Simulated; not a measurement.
# Ir4Cm2, PBE0: a self-consistent calculation at fixed positions

Program: an electronic-structure code (development build), plane waves with its own PAW datasets. The cell is strained, with displaced atoms. It was generated, and needn't be a real material.

## Input

Lengths are in Å, energies in eV and positions fractional. Keys for the starting density, mixing and convergence are left out.

```yaml
crystal:
  lattice:
    - [0.057516, 3.767963, 3.825642]
    - [3.770364, 0.031278, 3.85188]
    - [3.786722, 3.810559, 0.01492]
  atoms:
    - { symbol: Ir, position: [0.628544, 0.621545, 0.618496], spin: 1.0 }
    - { symbol: Ir, position: [0.150966, 0.634652, 0.631819], spin: 1.0 }
    - { symbol: Ir, position: [0.612832, 0.648225, 0.158076], spin: 1.0 }
    - { symbol: Ir, position: [0.628325, 0.139956, 0.623371], spin: 1.0 }
    - { symbol: Cm, position: [0.014613, 0.978008, 0.979414], spin: 7.0 }
    - { symbol: Cm, position: [0.240511, 0.248699, 0.250339], spin: 7.0 }
kpoints:
  mp_grid: { grid: [3, 3, 3], shift: [0, 0, 0] }
magnetization:
  spin_polarized: true
scf:
  occupations: { method: fermi_dirac }
hamiltonian:
  pseudopotentials: { kind: paw }
  xc: pbe0
basis:
  ecutwfc: 420
```

## Result

The hybrid ran on the mesh above. Its free energy and density were then corrected to a 4×4×4 mesh, by adding the change that a PBE run showed between the two meshes.

- Free energy: -80116.6438 eV per cell, -13352.7740 eV per atom (its zero depends on the PAW datasets)
- Valence electrons: 104
- k-points at the start of the run: 14
- Spin: collinear
- Total spin moment of the cell: about 13.7 μB

Electrons near each atom are the smooth valence density's integral over a sphere (radii in Å: Ir 1.40, Cm 1.40). The spheres may overlap, only waves up to 11 Å⁻¹ are summed, and the values aren't ionic charges. The spin moments are the program's own, from other spheres that don't overlap.

| Atom | Electrons | Spin moment, μB |
|---|---|---|
| Ir 1 | 16.31 | -0.14 |
| Ir 2 | 16.32 | -0.19 |
| Ir 3 | 16.31 | -0.10 |
| Ir 4 | 16.22 | -0.20 |
| Cm 5 | 15.48 | 6.79 |
| Cm 6 | 15.48 | 6.84 |

Long-wave Fourier components of the smooth valence density, as its integral over the cell times exp(-iG·r), in electrons:

| h k l | d, Å | Re | Im |
|---|---|---|---|
| 1 1 1 | 4.410 | -12.3 | 3.72 |
| 0 0 1 | 4.387 | -7.91 | 5.50 |
| 0 1 0 | 4.361 | -4.69 | 8.16 |
| 1 0 0 | 4.321 | -6.77 | 2.74 |
| 1 1 0 | 3.831 | 3.26 | -0.61 |
| 1 0 1 | 3.773 | 4.15 | -0.59 |
| 0 1 1 | 3.749 | 4.24 | 2.32 |
| 1 2 1 | 2.694 | 15.3 | -2.07 |
| 0 1 -1 | 2.692 | 16.8 | 0.21 |
| 1 1 2 | 2.686 | 16.9 | 2.98 |
| 2 1 1 | 2.684 | 17.2 | 2.45 |
| 1 0 -1 | 2.665 | 16.7 | -3.57 |
| 1 -1 0 | 2.634 | 15.9 | 0.33 |
| 2 2 1 | 2.312 | 15.9 | -16.7 |

This state isn't known to be the ground state. An open f shell has many self-consistent states, and a run often ends in a higher one.
